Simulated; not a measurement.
# Se6Ge2N2, LDA: a self-consistent calculation at fixed positions

Program: an electronic-structure code (development build), plane waves with its own PAW datasets. The cell is a known structure type with other elements put in, at an estimated volume, with no exact symmetry. It was generated, and needn't be a real material.

## Input

Lengths are in Å, energies in eV and positions fractional. Keys for the starting density, mixing and convergence are left out.

```yaml
crystal:
  lattice:
    - [6.46627852, -0.00287884, 0.0040695]
    - [-0.00287884, 6.44736944, -0.00877495]
    - [0.00303733, -0.00655012, 4.8080507]
  atoms:
    - { symbol: Se, position: [0.190783, 0.696868, 0.066136] }
    - { symbol: Se, position: [0.697843, 0.793319, 0.934819] }
    - { symbol: Se, position: [0.793084, 0.291971, 0.068039] }
    - { symbol: Se, position: [0.27824, 0.189464, 0.939385] }
    - { symbol: Ge, position: [0.016232, 0.491207, 0.54488] }
    - { symbol: Ge, position: [0.486596, 0.009584, 0.465139] }
    - { symbol: Se, position: [0.982866, 0.999263, 0.508881] }
    - { symbol: Se, position: [0.48559, 0.491171, 0.473774] }
    - { symbol: "N", position: [0.985115, 0.98231, 0.994178] }
    - { symbol: "N", position: [0.496614, 0.502751, 0.995347] }
kpoints:
  mp_grid: { grid: [3, 3, 4], shift: [0.0, 0.5, 0.5] }
magnetization:
  spin_polarized: false
scf:
  occupations: { method: fermi_dirac, width: 0.0195 }
  lower_state_search: "off"
hamiltonian:
  pseudopotentials: { kind: paw }
  xc: lda
basis:
  ecutwfc: 420
```

## Result

- Free energy: -41470.1159 eV per cell, -4147.0116 eV per atom (its zero depends on the PAW datasets)
- Energy extrapolated to zero smearing: -41470.1113 eV per cell
- Valence electrons: 134
- k-points at the start of the run: 18
- Spin: not polarised

Electrons near each atom are the smooth valence density's integral over a sphere (radii in Å: Se 1.40, Ge 1.40, N 1.02). The spheres may overlap, only waves up to 11 Å⁻¹ are summed, and the values aren't ionic charges.

| Atom | Electrons |
|---|---|
| Se 1 | 14.75 |
| Se 2 | 14.76 |
| Se 3 | 14.72 |
| Se 4 | 14.73 |
| Ge 5 | 12.35 |
| Ge 6 | 12.33 |
| Se 7 | 14.70 |
| Se 8 | 14.70 |
| N 9 | 4.49 |
| N 10 | 4.44 |

Long-wave Fourier components of the smooth valence density, as its integral over the cell times exp(-iG·r), in electrons:

| h k l | d, Å | Re | Im |
|---|---|---|---|
| 1 0 0 | 6.466 | 1.84 | -1.84 |
| 0 1 0 | 6.447 | 0.72 | -1.40 |
| 0 0 1 | 4.808 | 8.46 | -1.12 |
| 1 -1 0 | 4.568 | 7.47 | 2.11 |
| 1 1 0 | 4.564 | 6.58 | 2.95 |
| 1 0 1 | 3.861 | 1.47 | 4.22 |
| 0 1 -1 | 3.859 | 1.12 | -0.97 |
| 1 0 -1 | 3.856 | 1.48 | -0.78 |
| 0 1 1 | 3.849 | -0.49 | 5.77 |
| 1 -1 1 | 3.316 | -1.04 | 13.6 |
| 1 1 -1 | 3.312 | -1.99 | 14.3 |
| 1 1 1 | 3.308 | 1.40 | -21.6 |
| 1 -1 -1 | 3.307 | 1.41 | -16.8 |
| 2 0 0 | 3.233 | 10.8 | 0.07 |

This state isn't known to be the ground state.
